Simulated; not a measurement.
# H4Ti2V2, PBE with spin-orbit coupling: a self-consistent calculation at fixed positions

Program: an electronic-structure code (development build), plane waves with its own PAW datasets. The cell is a known structure type with other elements put in, at an estimated volume. It was generated, and needn't be a real material.

## Input

Lengths are in Å, energies in eV and positions fractional. Keys for the starting density, mixing and convergence are left out.

```yaml
crystal:
  lattice:
    - [4.73394799, 0.0, 0.0]
    - [-0.57966777, 4.68718168, 0.0]
    - [0.0, 0.0, 2.85062562]
  atoms:
    - { symbol: H, position: [0.0, 0.0, 0.0] }
    - { symbol: Ti, position: [0.274, 0.231, 0.5], spin: 1, spin_axis: [0.0, 0.0, 1.0] }
    - { symbol: Ti, position: [0.726, 0.769, 0.5], spin: 1, spin_axis: [0.0, 0.0, 1.0] }
    - { symbol: H, position: [0.5, 0.0, 0.0] }
    - { symbol: H, position: [0.0, 0.5, 0.5] }
    - { symbol: H, position: [0.5, 0.5, 0.0] }
    - { symbol: V, position: [0.2, 0.736, 0.0], spin: 2, spin_axis: [0.0, 0.0, 1.0] }
    - { symbol: V, position: [0.8, 0.264, 0.0], spin: 2, spin_axis: [0.0, 0.0, 1.0] }
kpoints:
  mp_grid: { grid: [4, 4, 6], shift: [0.0, 0.5, 0.5] }
magnetization:
  noncollinear: true
  spin_orbit: true
scf:
  occupations: { method: cold, width: 0.2567 }
hamiltonian:
  pseudopotentials: { kind: paw_fr }
  xc: pbe
basis:
  ecutwfc: 420
```

## Result

- Free energy: -10889.3726 eV per cell, -1361.1716 eV per atom (its zero depends on the PAW datasets)
- Energy extrapolated to zero smearing: -10889.3762 eV per cell
- Valence electrons: 54
- k-points at the start of the run: 24
- Spin: spinor wavefunctions, with every site's spin moment under 0.01 μB

Electrons near each atom are the smooth valence density's integral over a sphere (radii in Å: H 0.66, Ti 1.40, V 1.40). The spheres may overlap, only waves up to 11 Å⁻¹ are summed, and the values aren't ionic charges.

| Atom | Electrons |
|---|---|
| H 1 | 0.80 |
| Ti 2 | 11.27 |
| Ti 3 | 11.27 |
| H 4 | 0.75 |
| H 5 | 0.74 |
| H 6 | 0.71 |
| V 7 | 12.76 |
| V 8 | 12.76 |

Long-wave Fourier components of the smooth valence density, as its integral over the cell times exp(-iG·r), in electrons:

| h k l | d, Å | Re | Im |
|---|---|---|---|
| 1 0 0 | 4.698 | 3.76 | 0.00 |
| 0 1 0 | 4.687 | 0.44 | 0.00 |
| 1 -1 0 | 3.543 | -2.33 | 0.00 |
| 1 1 0 | 3.132 | 0.78 | 0.00 |
| 0 0 1 | 2.851 | 3.24 | 0.00 |
| 1 0 1 | 2.437 | 5.16 | 0.00 |
| 1 0 -1 | 2.437 | 5.16 | 0.00 |
| 0 1 1 | 2.436 | -1.63 | 0.00 |
| 0 1 -1 | 2.436 | -1.63 | 0.00 |
| 2 0 0 | 2.349 | -20.0 | 0.00 |
| 0 2 0 | 2.344 | -22.6 | 0.00 |
| 1 -1 1 | 2.221 | -22.0 | 0.00 |
| 1 -1 -1 | 2.221 | -22.0 | 0.00 |
| 2 -1 0 | 2.212 | -10.9 | 0.00 |

This state isn't known to be the ground state.
